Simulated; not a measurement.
# Sn2Rb4Au7, PBE: a self-consistent calculation at fixed positions

Program: an electronic-structure code (development build), plane waves with its own PAW datasets. The cell is a slab in vacuum. It was generated, and needn't be a real material.

## Input

Lengths are in Å, energies in eV and positions fractional. Keys for the starting density, mixing and convergence are left out.

```yaml
crystal:
  lattice:
    - [6.736986, 0.0, 0.0]
    - [-3.292261, 5.728705, 0.0]
    - [0.0, 0.0, 20.033162]
  atoms:
    - { symbol: Sn, position: [0.225894, 0.782103, 0.304639] }
    - { symbol: Sn, position: [0.225633, 0.811517, 0.432864] }
    - { symbol: Rb, position: [0.595541, 0.391623, 0.360398] }
    - { symbol: Rb, position: [0.898741, 0.10123, 0.404379] }
    - { symbol: Au, position: [0.918721, 0.10322, 0.118556] }
    - { symbol: Au, position: [0.767532, 0.23004, 0.02304] }
    - { symbol: Au, position: [0.753001, 0.828482, 0.04005] }
    - { symbol: Au, position: [0.186656, 0.23674, 0.038506] }
    - { symbol: Au, position: [0.046803, 0.94471, 0.249112] }
    - { symbol: Au, position: [0.639172, 0.946502, 0.230888] }
    - { symbol: Au, position: [0.001791, 0.326625, 0.243968] }
    - { symbol: Rb, position: [0.560318, 0.386422, 0.157752] }
    - { symbol: Rb, position: [0.281955, 0.758292, 0.110008] }
kpoints:
  mp_grid: { grid: [3, 3, 1], shift: [0.5, 0.0, 0.0] }
magnetization:
  spin_polarized: false
scf:
  occupations: { method: fermi_dirac }
  lower_state_search: "off"
hamiltonian:
  pseudopotentials: { kind: paw }
  xc: pbe
basis:
  ecutwfc: 420
```

## Result

- Free energy: -117157.8092 eV per cell, -9012.1392 eV per atom (its zero depends on the PAW datasets)
- Energy extrapolated to zero smearing: -117157.6689 eV per cell
- Valence electrons: 197
- k-points at the start of the run: 5
- Spin: not polarised

Electrons near each atom are the smooth valence density's integral over a sphere (radii in Å: Sn 1.40, Rb 1.40, Au 1.40). The spheres may overlap, only waves up to 11 Å⁻¹ are summed, and the values aren't ionic charges.

| Atom | Electrons |
|---|---|
| Sn 1 | 12.64 |
| Sn 2 | 12.26 |
| Rb 3 | 7.46 |
| Rb 4 | 7.46 |
| Au 5 | 18.53 |
| Au 6 | 17.85 |
| Au 7 | 18.09 |
| Au 8 | 18.06 |
| Au 9 | 18.07 |
| Au 10 | 17.93 |
| Au 11 | 17.93 |
| Rb 12 | 7.48 |
| Rb 13 | 7.48 |

Long-wave Fourier components of the smooth valence density, as its integral over the cell times exp(-iG·r), in electrons:

| h k l | d, Å | Re | Im |
|---|---|---|---|
| 0 0 1 | 20.033 | 53.5 | -124 |
| 0 0 2 | 10.017 | -4.78 | -28.0 |
| 0 0 3 | 6.678 | 26.2 | -17.5 |
| 1 0 0 | 5.841 | 40.4 | 13.8 |
| 1 -1 0 | 5.774 | -0.21 | 36.6 |
| 0 1 0 | 5.729 | 50.0 | -15.2 |
| 1 0 1 | 5.608 | 13.6 | 1.50 |
| 1 0 -1 | 5.608 | 7.23 | 57.9 |
| 1 -1 1 | 5.548 | 45.7 | 36.5 |
| 1 -1 -1 | 5.548 | 2.20 | 28.3 |
| 0 1 1 | 5.508 | 10.8 | -63.4 |
| 0 1 -1 | 5.508 | 16.1 | 3.44 |
| 1 0 2 | 5.046 | 12.2 | 2.02 |
| 1 0 -2 | 5.046 | -27.9 | 16.7 |

This state isn't known to be the ground state.
